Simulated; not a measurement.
# Ni4Ce4Sn4, PBE: a self-consistent calculation at fixed positions

Program: an electronic-structure code (development build), plane waves with its own PAW datasets. The cell is a slab in vacuum. It was generated, and needn't be a real material.

## Input

Lengths are in Å, energies in eV and positions fractional. Keys for the starting density, mixing and convergence are left out.

```yaml
crystal:
  lattice:
    - [4.593312, 0.0, 0.0]
    - [-0.209569, 7.530203, 0.0]
    - [0.0, 0.0, 20.046285]
  atoms:
    - { symbol: Ni, position: [0.178328, 0.195174, 0.136703] }
    - { symbol: Ni, position: [0.719284, 0.288839, 0.319382] }
    - { symbol: Ni, position: [0.1985, 0.72111, 0.255303] }
    - { symbol: Ni, position: [0.725562, 0.850271, 0.03728] }
    - { symbol: Ce, position: [0.180423, 0.968265, 0.352628] }
    - { symbol: Ce, position: [0.749963, 0.46968, 0.15825] }
    - { symbol: Ce, position: [0.255305, 0.465138, 0.019488] }
    - { symbol: Ce, position: [0.78093, 0.037483, 0.213326] }
    - { symbol: Sn, position: [0.20826, 0.859906, 0.121668] }
    - { symbol: Sn, position: [0.730442, 0.734475, 0.324378] }
    - { symbol: Sn, position: [0.213194, 0.328541, 0.254525] }
    - { symbol: Sn, position: [0.70996, 0.171407, 0.077675] }
kpoints:
  mp_grid: { grid: [4, 3, 1], shift: [0.5, 0.0, 0.0] }
magnetization:
  spin_polarized: false
scf:
  occupations: { method: fermi_dirac }
  lower_state_search: "off"
hamiltonian:
  pseudopotentials: { kind: paw }
  xc: pbe
basis:
  ecutwfc: 420
```

## Result

- Free energy: -73755.7951 eV per cell, -6146.3163 eV per atom (its zero depends on the PAW datasets)
- Energy extrapolated to zero smearing: -73755.2364 eV per cell
- Valence electrons: 176
- k-points at the start of the run: 6
- Spin: not polarised

Electrons near each atom are the smooth valence density's integral over a sphere (radii in Å: Ni 1.38, Ce 1.40, Sn 1.40). The spheres may overlap, only waves up to 11 Å⁻¹ are summed, and the values aren't ionic charges.

| Atom | Electrons |
|---|---|
| Ni 1 | 17.90 |
| Ni 2 | 17.32 |
| Ni 3 | 17.48 |
| Ni 4 | 17.21 |
| Ce 5 | 9.43 |
| Ce 6 | 9.39 |
| Ce 7 | 9.27 |
| Ce 8 | 9.51 |
| Sn 9 | 12.26 |
| Sn 10 | 12.40 |
| Sn 11 | 12.43 |
| Sn 12 | 12.57 |

Long-wave Fourier components of the smooth valence density, as the integral over the cell of the density times exp(-iG·r), in electrons:

| h k l | d, Å | Re | Im |
|---|---|---|---|
| 0 0 1 | 20.046 | 50.1 | -126 |
| 0 0 2 | 10.023 | -35.5 | -30.5 |
| 0 1 0 | 7.530 | 15.5 | -6.39 |
| 0 1 1 | 7.049 | 0.86 | -12.4 |
| 0 1 -1 | 7.049 | 17.1 | 5.25 |
| 0 0 3 | 6.682 | 25.5 | -6.93 |
| 0 1 2 | 6.021 | -3.79 | -5.21 |
| 0 1 -2 | 6.021 | 19.4 | 18.3 |
| 0 0 4 | 5.012 | -0.45 | -45.9 |
| 0 1 3 | 4.998 | -9.64 | -5.81 |
| 0 1 -3 | 4.998 | 1.72 | 36.6 |
| 1 0 0 | 4.591 | 12.2 | 3.16 |
| 1 0 1 | 4.476 | -2.51 | -13.3 |
| 1 0 -1 | 4.476 | 5.76 | 12.4 |

This state isn't known to be the ground state. Spin polarisation was switched off, and a magnetic state may lie much lower.
